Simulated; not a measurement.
# FeB, PBE0: a self-consistent calculation at fixed positions

Program: an electronic-structure code (development build), plane waves with its own PAW datasets. The cell is a known structure type with other elements put in, at an estimated volume. It was generated, and needn't be a real material.

## Input

Lengths are in Å, energies in eV and positions fractional. Keys for the starting density, mixing and convergence are left out.

```yaml
crystal:
  lattice:
    - [0.0, 2.000955, 2.000955]
    - [2.000955, 0.0, 2.000955]
    - [2.000955, 2.000955, 0.0]
  atoms:
    - { symbol: Fe, position: [0.25, 0.25, 0.25], spin: 4.0 }
    - { symbol: B, position: [0.0, 0.0, 0.0], spin: 0.0 }
kpoints:
  mp_grid: { grid: [8, 8, 8], shift: [0, 0, 0] }
magnetization:
  spin_polarized: true
scf:
  occupations: { method: fermi_dirac }
hamiltonian:
  pseudopotentials: { kind: paw }
  xc: pbe0
basis:
  ecutwfc: 420
```

## Result

- Free energy: -4631.6328 eV per cell, -2315.8164 eV per atom (its zero depends on the PAW datasets)
- Energy extrapolated to zero smearing: -4631.6317 eV per cell
- Valence electrons: 19
- k-points at the start of the run: 29
- Spin: collinear
- Total spin moment of the cell: about 1.0 μB

Electrons near each atom are the smooth valence density's integral over a sphere (radii in Å: Fe 1.40, B 1.15). The spheres may overlap, only waves up to 11 Å⁻¹ are summed, and the values aren't ionic charges. The spin moments are the program's own, from other spheres that don't overlap.

| Atom | Electrons | Spin moment, μB |
|---|---|---|
| Fe 1 | 17.40 | 1.10 |
| B 2 | 4.43 | -0.13 |

Long-wave Fourier components of the smooth valence density, as its integral over the cell times exp(-iG·r), in electrons:

| h k l | d, Å | Re | Im |
|---|---|---|---|
| 0 0 1 | 2.311 | 0.90 | -9.57 |
| 0 1 0 | 2.311 | 0.90 | -9.57 |
| 1 0 0 | 2.311 | 0.90 | -9.57 |
| 1 1 1 | 2.311 | 0.90 | 9.57 |
| 0 1 1 | 2.001 | -7.87 | 0.00 |
| 1 0 1 | 2.001 | -7.87 | 0.00 |
| 1 1 0 | 2.001 | -7.76 | 0.00 |
| 0 1 -1 | 1.415 | 5.41 | 0.00 |
| 1 0 -1 | 1.415 | 5.41 | 0.00 |
| 1 1 2 | 1.415 | 5.54 | 0.00 |
| 1 2 1 | 1.415 | 5.41 | 0.00 |
| 1 -1 0 | 1.415 | 5.54 | 0.00 |
| 2 1 1 | 1.415 | 5.41 | 0.00 |
| 0 1 2 | 1.207 | -0.10 | 3.99 |

This state isn't known to be the ground state.
